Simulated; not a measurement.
# N6Th3Li6, r2SCAN: a self-consistent calculation at fixed positions

Program: an electronic-structure code (development build), plane waves with its own PAW datasets. The cell is strained, with displaced atoms. It was generated, and needn't be a real material.

## Input

Lengths are in Å, energies in eV and positions fractional. Keys for the starting density, mixing and convergence are left out.

```yaml
crystal:
  lattice:
    - [3.2979, 5.815042, -0.063879]
    - [-3.100987, 5.701354, -0.022978]
    - [-0.035461, -0.043476, 5.793755]
  atoms:
    - { symbol: "N", position: [0.324823, 0.696805, 0.27514] }
    - { symbol: "N", position: [0.966234, 0.326571, 0.301514] }
    - { symbol: "N", position: [0.670353, 0.951922, 0.260799] }
    - { symbol: "N", position: [0.674552, 0.304494, 0.759809] }
    - { symbol: "N", position: [0.995316, 0.646632, 0.733783] }
    - { symbol: "N", position: [0.343027, 0.028815, 0.706991] }
    - { symbol: Th, position: [0.986563, 0.006138, 0.994578] }
    - { symbol: Th, position: [0.367911, 0.362676, 0.048029] }
    - { symbol: Th, position: [0.665567, 0.702811, 0.011093] }
    - { symbol: Li, position: [0.345682, 0.719265, 0.633963] }
    - { symbol: Li, position: [0.975707, 0.32498, 0.669863] }
    - { symbol: Li, position: [0.729839, 0.971019, 0.638561] }
    - { symbol: Li, position: [0.68375, 0.348313, 0.356395] }
    - { symbol: Li, position: [0.029407, 0.649803, 0.398542] }
    - { symbol: Li, position: [0.314503, 0.026299, 0.368771] }
kpoints:
  mp_grid: { grid: [3, 3, 3], shift: [0.5, 0.5, 0.0] }
magnetization:
  spin_polarized: false
scf:
  occupations: { method: gaussian, width: 0.029 }
  lower_state_search: "off"
hamiltonian:
  pseudopotentials: { kind: paw }
  xc: r2scan
basis:
  ecutwfc: 500
```

## Result

- Free energy: -43284.0211 eV per cell, -2885.6014 eV per atom (its zero depends on the PAW datasets)
- Energy extrapolated to zero smearing: -43284.0211 eV per cell
- Valence electrons: 84
- k-points at the start of the run: 14
- Spin: not polarised

Electrons near each atom are the smooth valence density's integral over a sphere (radii in Å: N 1.02, Th 1.40, Li 1.40). The spheres may overlap, only waves up to 11 Å⁻¹ are summed, and the values aren't ionic charges.

| Atom | Electrons |
|---|---|
| N 1 | 4.78 |
| N 2 | 4.68 |
| N 3 | 4.85 |
| N 4 | 4.78 |
| N 5 | 4.71 |
| N 6 | 4.63 |
| Th 7 | 8.57 |
| Th 8 | 8.52 |
| Th 9 | 8.65 |
| Li 10 | 3.10 |
| Li 11 | 3.23 |
| Li 12 | 3.33 |
| Li 13 | 3.38 |
| Li 14 | 3.16 |
| Li 15 | 3.37 |

Long-wave Fourier components of the smooth valence density, as its integral over the cell times exp(-iG·r), in electrons:

| h k l | d, Å | Re | Im |
|---|---|---|---|
| 0 0 1 | 5.793 | 11.2 | -1.92 |
| 1 1 0 | 5.755 | 0.82 | 0.04 |
| 1 0 0 | 5.675 | -0.11 | 3.41 |
| 0 1 0 | 5.510 | 1.88 | 1.69 |
| 1 1 -1 | 4.113 | 2.91 | 4.12 |
| 1 0 -1 | 4.091 | -1.06 | 0.44 |
| 1 1 1 | 4.053 | 1.49 | 2.93 |
| 1 0 1 | 4.018 | -3.72 | 5.28 |
| 0 1 1 | 3.999 | 1.19 | 1.92 |
| 0 1 -1 | 3.986 | -1.39 | -0.97 |
| 2 1 0 | 3.342 | -1.89 | -2.43 |
| 1 2 0 | 3.241 | -5.16 | -5.51 |
| 1 -1 0 | 3.198 | -4.37 | 1.50 |
| 2 1 -1 | 2.919 | 26.8 | 1.29 |

This state isn't known to be the ground state.
